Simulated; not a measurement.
# Ge8O16, PBE +U: a self-consistent calculation at fixed positions

Program: an electronic-structure code (development build), plane waves with its own PAW datasets. The cell is a crystal's, with a point defect. It was generated, and needn't be a real material.

## Input

Lengths are in Å, energies in eV and positions fractional. Keys for the starting density, mixing and convergence are left out.

```yaml
crystal:
  lattice:
    - [4.36336074, 4.36336074, 0.0]
    - [-4.36336074, 4.36336074, 0.0]
    - [0.0, 0.0, 5.75963618]
  atoms:
    - { symbol: Ge, position: [0.0, 0.011111166, 0.014172406] }
    - { symbol: Ge, position: [0.0, 0.011111166, 0.485827594] }
    - { symbol: Ge, position: [0.5, 0.5, 0.0] }
    - { symbol: Ge, position: [0.5, 0.5, 0.5] }
    - { symbol: Ge, position: [0.5, 0.0, 0.25] }
    - { symbol: Ge, position: [0.5, 0.0, 0.75] }
    - { symbol: Ge, position: [0.0, 0.5, 0.25] }
    - { symbol: Ge, position: [0.0, 0.482724448, 0.75] }
    - { symbol: O, position: [0.304, 0.0, 0.0] }
    - { symbol: O, position: [0.304, 0.0, 0.5] }
    - { symbol: O, position: [0.804, 0.5, 0.0] }
    - { symbol: O, position: [0.804, 0.5, 0.5] }
    - { symbol: O, position: [0.696, 0.0, 0.0] }
    - { symbol: O, position: [0.696, 0.0, 0.5] }
    - { symbol: O, position: [0.196, 0.5, 0.0] }
    - { symbol: O, position: [0.196, 0.5, 0.5] }
    - { symbol: O, position: [0.5, 0.696, 0.25] }
    - { symbol: O, position: [0.5, 0.696, 0.75] }
    - { symbol: O, position: [0.0, 0.196, 0.25] }
    - { symbol: O, position: [0.0, 0.196, 0.75] }
    - { symbol: O, position: [0.5, 0.304, 0.25] }
    - { symbol: O, position: [0.5, 0.304, 0.75] }
    - { symbol: O, position: [0.0, 0.804, 0.25] }
    - { symbol: O, position: [0.0, 0.804, 0.75], spin: 1.0 }
kpoints:
  mp_grid: { grid: [3, 3, 3], shift: [0.5, 0.5, 0.0] }
magnetization:
  spin_polarized: true
scf:
  occupations: { method: fermi_dirac }
hamiltonian:
  pseudopotentials: { kind: paw }
  xc: pbe
  hubbard:
    projectors: all-electron-ortho-atomic
    sites: [{ species: O, l: p, u_eff: 8.94 }]
basis:
  ecutwfc: 420
total_charge: 1
```

## Result

- Free energy: -43393.0167 eV per cell, -1808.0424 eV per atom (its zero depends on the PAW datasets)
- Energy extrapolated to zero smearing: -43393.0167 eV per cell
- Valence electrons: 207
- k-points at the start of the run: 8
- Spin: collinear

Electrons near each atom are the smooth valence density's integral over a sphere (radii in Å: Ge 1.40, O 0.95). The spheres may overlap, only waves up to 11 Å⁻¹ are summed, and the values aren't ionic charges. The spin moments are the program's own, from other spheres that don't overlap.

| Atom | Electrons | Spin moment, μB |
|---|---|---|
| Ge 1 | 14.49 | 0.00 |
| Ge 2 | 14.49 | 0.00 |
| Ge 3 | 14.40 | 0.00 |
| Ge 4 | 14.40 | 0.00 |
| Ge 5 | 14.41 | 0.00 |
| Ge 6 | 14.38 | 0.00 |
| Ge 7 | 14.41 | 0.00 |
| Ge 8 | 14.48 | 0.00 |
| O 9 | 5.93 | 0.01 |
| O 10 | 5.93 | 0.01 |
| O 11 | 5.93 | 0.00 |
| O 12 | 5.93 | 0.00 |
| O 13 | 5.93 | 0.01 |
| O 14 | 5.93 | 0.01 |
| O 15 | 5.93 | 0.00 |
| O 16 | 5.93 | 0.00 |
| O 17 | 5.93 | 0.00 |
| O 18 | 5.94 | 0.00 |
| O 19 | 6.04 | 0.00 |
| O 20 | 5.97 | 0.00 |
| O 21 | 5.94 | 0.00 |
| O 22 | 5.94 | 0.00 |
| O 23 | 5.94 | 0.00 |
| O 24 | 5.57 | 0.82 |

Long-wave Fourier components of the smooth valence density, as its integral over the cell times exp(-iG·r), in electrons:

| h k l | d, Å | Re | Im |
|---|---|---|---|
| 0 1 0 | 6.171 | -0.12 | -3.20 |
| 1 0 0 | 6.171 | -0.32 | 0.00 |
| 0 0 1 | 5.760 | 0.00 | -2.39 |
| 1 1 0 | 4.363 | -0.08 | -2.95 |
| 1 -1 0 | 4.363 | -0.08 | 2.95 |
| 0 1 1 | 4.210 | 1.38 | -1.99 |
| 0 1 -1 | 4.210 | -1.38 | 1.99 |
| 1 0 1 | 4.210 | 0.00 | -2.21 |
| 1 0 -1 | 4.210 | 0.00 | 2.21 |
| 1 1 1 | 3.478 | 1.25 | -1.84 |
| 1 1 -1 | 3.478 | -1.25 | 1.84 |
| 1 -1 1 | 3.478 | -1.25 | -1.84 |
| 1 -1 -1 | 3.478 | 1.25 | 1.84 |
| 0 2 0 | 3.085 | 84.0 | -0.82 |

This state isn't known to be the ground state.
